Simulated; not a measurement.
# In2Li2O6, r2SCAN: a self-consistent calculation at fixed positions

Program: an electronic-structure code (development build), plane waves with its own PAW datasets. The cell is a known structure type with other elements put in, at an estimated volume. It was generated, and needn't be a real material.

## Input

Lengths are in Å, energies in eV and positions fractional. Keys for the starting density, mixing and convergence are left out.

```yaml
crystal:
  lattice:
    - [2.444043, 4.233206, 0.0]
    - [-2.444043, 4.233206, 0.0]
    - [0.0, -2.822138, 4.815568]
  atoms:
    - { symbol: In, position: [0.3386, 0.3386, 0.0158] }
    - { symbol: In, position: [0.6614, 0.6614, 0.9842] }
    - { symbol: Li, position: [0.139, 0.139, 0.417] }
    - { symbol: Li, position: [0.861, 0.861, 0.583] }
    - { symbol: O, position: [0.2987, 0.5477, 0.7821] }
    - { symbol: O, position: [0.9357, 0.2987, 0.7821] }
    - { symbol: O, position: [0.5477, 0.9357, 0.7821] }
    - { symbol: O, position: [0.7013, 0.4523, 0.2179] }
    - { symbol: O, position: [0.0643, 0.7013, 0.2179] }
    - { symbol: O, position: [0.4523, 0.0643, 0.2179] }
kpoints:
  mp_grid: { grid: [5, 5, 4], shift: [0.0, 0.0, 0.5] }
magnetization:
  spin_polarized: false
scf:
  occupations: { method: cold, width: 0.088 }
  lower_state_search: "off"
hamiltonian:
  pseudopotentials: { kind: paw }
  xc: r2scan
basis:
  ecutwfc: 500
```

## Result

- Free energy: -15032.1324 eV per cell, -1503.2132 eV per atom (its zero depends on the PAW datasets)
- Energy extrapolated to zero smearing: -15032.1353 eV per cell
- Valence electrons: 68
- k-points at the start of the run: 50
- Spin: not polarised

Electrons near each atom are the smooth valence density's integral over a sphere (radii in Å: In 1.40, Li 1.40, O 0.95). The spheres may overlap, only waves up to 11 Å⁻¹ are summed, and the values aren't ionic charges.

| Atom | Electrons |
|---|---|
| In 1 | 13.77 |
| In 2 | 13.77 |
| Li 3 | 3.07 |
| Li 4 | 3.07 |
| O 5 | 5.81 |
| O 6 | 5.81 |
| O 7 | 5.81 |
| O 8 | 5.81 |
| O 9 | 5.81 |
| O 10 | 5.81 |

Long-wave Fourier components of the smooth valence density, as its integral over the cell times exp(-iG·r), in electrons:

| h k l | d, Å | Re | Im |
|---|---|---|---|
| 0 0 1 | 4.816 | 22.4 | 0.00 |
| 1 0 0 | 4.062 | -10.4 | 0.00 |
| 1 1 -1 | 4.062 | -10.4 | 0.00 |
| 0 1 0 | 4.062 | -10.4 | 0.00 |
| 1 1 0 | 3.652 | -11.5 | 0.00 |
| 0 1 -1 | 3.652 | -11.5 | 0.00 |
| 1 0 -1 | 3.652 | -11.5 | 0.00 |
| 0 1 1 | 2.748 | -10.1 | 0.00 |
| 1 0 1 | 2.748 | -10.1 | 0.00 |
| 1 1 -2 | 2.748 | -10.1 | 0.00 |
| 1 2 -1 | 2.444 | 4.77 | 0.00 |
| 1 -1 0 | 2.444 | 4.77 | 0.00 |
| 2 1 -1 | 2.444 | 4.77 | 0.00 |
| 0 0 2 | 2.408 | -7.00 | 0.00 |

This state isn't known to be the ground state.
